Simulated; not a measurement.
# DyNiSb, a composed functional: a self-consistent calculation at fixed positions

Program: an electronic-structure code (development build), plane waves with its own PAW datasets. The cell is a known structure type with other elements put in, then strained and with its atoms displaced. It was generated, and needn't be a real material.

## Input

Lengths are in Å, energies in eV and positions fractional. Keys for the starting density, mixing and convergence are left out.

```yaml
crystal:
  lattice:
    - [-0.159751, 3.188879, 3.259574]
    - [3.169161, -0.013451, 3.113274]
    - [3.14602, 3.019438, 0.00969]
  atoms:
    - { symbol: Dy, position: [0.489131, 0.503015, 0.515393] }
    - { symbol: Ni, position: [0.2433, 0.259273, 0.249804] }
    - { symbol: Sb, position: [0.001838, 0.000386, 0.990469] }
kpoints:
  mp_grid: { grid: [5, 5, 5], shift: [0.0, 0.5, 0.0] }
magnetization:
  spin_polarized: false
scf:
  occupations: { method: methfessel_paxton, width: 0.245 }
hamiltonian:
  pseudopotentials: { kind: paw }
  xc: { exchange: r2scan, correlation: pbe }
basis:
  ecutwfc: 500
```

## Result

- Free energy: -22957.6773 eV per cell, -7652.5591 eV per atom (its zero depends on the PAW datasets)
- Energy extrapolated to zero smearing: -22957.6550 eV per cell
- Valence electrons: 53
- k-points at the start of the run: 63
- Spin: not polarised

Electrons near each atom are the smooth valence density's integral over a sphere (radii in Å: Dy 1.40, Ni 1.38, Sb 1.40). The spheres may overlap, only waves up to 11 Å⁻¹ are summed, and the values aren't ionic charges.

| Atom | Electrons |
|---|---|
| Dy 1 | 17.91 |
| Ni 2 | 17.78 |
| Sb 3 | 13.28 |

Long-wave Fourier components of the smooth valence density, as its integral over the cell times exp(-iG·r), in electrons:

| h k l | d, Å | Re | Im |
|---|---|---|---|
| 1 0 0 | 3.850 | -3.33 | -16.3 |
| 0 1 0 | 3.621 | -4.80 | -14.6 |
| 1 1 1 | 3.604 | -3.70 | 15.9 |
| 0 0 1 | 3.583 | -3.84 | -12.8 |
| 0 1 1 | 3.231 | 8.46 | -0.19 |
| 1 1 0 | 3.177 | 8.35 | 0.76 |
| 1 0 1 | 3.104 | 8.12 | -0.52 |
| 1 0 -1 | 2.312 | 28.5 | 1.64 |
| 1 -1 0 | 2.304 | 28.5 | 1.99 |
| 2 1 1 | 2.275 | 28.2 | 0.75 |
| 1 2 1 | 2.221 | 27.6 | -1.19 |
| 1 1 2 | 2.179 | 27.0 | -0.84 |
| 0 1 -1 | 2.169 | 26.9 | -0.34 |
| 1 -1 -1 | 2.002 | -3.72 | 8.42 |

This state isn't known to be the ground state.
